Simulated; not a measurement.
# C2NH3, PBE: a self-consistent calculation at fixed positions

Program: an electronic-structure code (development build), plane waves with its own PAW datasets. The system is an isolated atom, molecule or cluster in a periodic box.

## Input

Lengths are in Å, energies in eV and positions fractional. Keys for the starting density, mixing and convergence are left out.

```yaml
crystal:
  lattice:
    - [14.444501, 0.0, 0.0]
    - [0.0, 13.315069, 0.0]
    - [0.0, 0.0, 14.045588]
  atoms:
    - { symbol: C, position: [0.443486049, 0.500810034, 0.487554688] }
    - { symbol: C, position: [0.531772579, 0.483228892, 0.5428645] }
    - { symbol: "N", position: [0.598464692, 0.468148491, 0.587060565] }
    - { symbol: H, position: [0.401535308, 0.435594965, 0.48915219] }
    - { symbol: H, position: [0.406807486, 0.564405035, 0.514521781] }
    - { symbol: H, position: [0.460896705, 0.516241493, 0.412939435] }
kpoints:
  mp_grid: { grid: [1, 1, 1], shift: [0.0, 0.0, 0.0] }
magnetization:
  spin_polarized: false
scf:
  occupations: { method: fermi_dirac }
  lower_state_search: "off"
hamiltonian:
  pseudopotentials: { kind: paw }
  xc: pbe
basis:
  ecutwfc: 420
```

## Result

- Free energy: -933.1859 eV per cell, -155.5310 eV per atom (its zero depends on the PAW datasets)
- Energy extrapolated to zero smearing: -933.1859 eV per cell
- Valence electrons: 16
- k-points at the start of the run: 1
- Spin: not polarised

Electrons near each atom are the smooth valence density's integral over a sphere (radii in Å: C 1.06, N 1.02, H 0.66). The spheres may overlap, only waves up to 11 Å⁻¹ are summed, and the values aren't ionic charges.

| Atom | Electrons |
|---|---|
| C 1 | 4.66 |
| C 2 | 4.81 |
| N 3 | 5.22 |
| H 4 | 0.90 |
| H 5 | 0.89 |
| H 6 | 0.86 |

Long-wave Fourier components of the smooth valence density, as its integral over the cell times exp(-iG·r), in electrons:

| h k l | d, Å | Re | Im |
|---|---|---|---|
| 1 0 0 | 14.444 | -14.0 | 1.17 |
| 0 0 1 | 14.046 | -14.6 | 2.96 |
| 0 1 0 | 13.315 | -15.3 | -1.32 |
| 1 0 1 | 10.070 | 10.8 | -3.12 |
| 1 0 -1 | 10.070 | 14.7 | 1.69 |
| 1 1 0 | 9.790 | 14.1 | -0.06 |
| 1 -1 0 | 9.790 | 12.7 | -2.24 |
| 0 1 1 | 9.663 | 14.6 | -1.69 |
| 0 1 -1 | 9.663 | 13.3 | 3.96 |
| 1 1 1 | 8.032 | -11.5 | 2.40 |
| 1 1 -1 | 8.032 | -14.2 | -2.87 |
| 1 -1 1 | 8.032 | -9.27 | 3.60 |
| 1 -1 -1 | 8.032 | -14.1 | -0.30 |
| 2 0 0 | 7.222 | 8.93 | -1.57 |

This state isn't known to be the ground state.
